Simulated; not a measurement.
# SnLiCoPt, HSE06: a self-consistent calculation at fixed positions

Program: an electronic-structure code (development build), plane waves with its own PAW datasets. The cell is a known structure type with other elements put in, then strained and with its atoms displaced. It was generated, and needn't be a real material.

## Input

Lengths are in Å, energies in eV and positions fractional. Keys for the starting density, mixing and convergence are left out.

```yaml
crystal:
  lattice:
    - [0.092082, 2.958893, 3.03484]
    - [3.26852, -0.063604, 3.190525]
    - [3.153887, 2.999944, 0.05103]
  atoms:
    - { symbol: Sn, position: [0.016628, 0.079876, 0.020053] }
    - { symbol: Li, position: [0.730036, 0.828602, 0.67988] }
    - { symbol: Co, position: [0.566396, 0.451516, 0.537544] }
    - { symbol: Pt, position: [0.306495, 0.310124, 0.177354] }
kpoints:
  mp_grid: { grid: [4, 3, 3], shift: [0, 0, 0] }
magnetization:
  spin_polarized: false
scf:
  occupations: { method: gaussian, width: 0.0101 }
hamiltonian:
  pseudopotentials: { kind: paw }
  xc: hse06
basis:
  ecutwfc: 420
```

## Result

The hybrid ran on the mesh above. Its free energy and density were then corrected to a 5×5×5 mesh, by adding the change that a PBE run showed between the two meshes.

- Free energy: -23881.2499 eV per cell, -5970.3125 eV per atom (its zero depends on the PAW datasets)
- Valence electrons: 52
- k-points at the start of the run: 19
- Spin: not polarised

Electrons near each atom are the smooth valence density's integral over a sphere (radii in Å: Sn 1.40, Li 1.40, Co 1.39, Pt 1.40). The spheres may overlap, only waves up to 11 Å⁻¹ are summed, and the values aren't ionic charges.

| Atom | Electrons |
|---|---|
| Sn 1 | 12.57 |
| Li 2 | 3.26 |
| Co 3 | 16.82 |
| Pt 4 | 17.38 |

Long-wave Fourier components of the smooth valence density, as its integral over the cell times exp(-iG·r), in electrons:

| h k l | d, Å | Re | Im |
|---|---|---|---|
| 0 1 0 | 3.689 | -8.51 | -18.8 |
| 1 1 1 | 3.587 | -2.36 | 8.50 |
| 0 0 1 | 3.518 | 0.50 | -7.23 |
| 1 0 0 | 3.453 | -7.87 | -4.88 |
| 0 1 1 | 3.160 | 6.52 | -4.88 |
| 1 1 0 | 3.081 | 9.52 | 1.98 |
| 1 0 1 | 3.010 | 5.55 | -11.8 |
| 1 2 1 | 2.282 | 20.2 | -11.6 |
| 0 1 -1 | 2.191 | 20.1 | -3.50 |
| 1 -1 0 | 2.186 | 21.6 | -3.56 |
| 1 1 2 | 2.173 | 20.9 | -8.01 |
| 1 0 -1 | 2.137 | 22.1 | -7.33 |
| 2 1 1 | 2.117 | 18.1 | -15.0 |
| 0 2 1 | 1.937 | -5.57 | -3.48 |

This state isn't known to be the ground state.
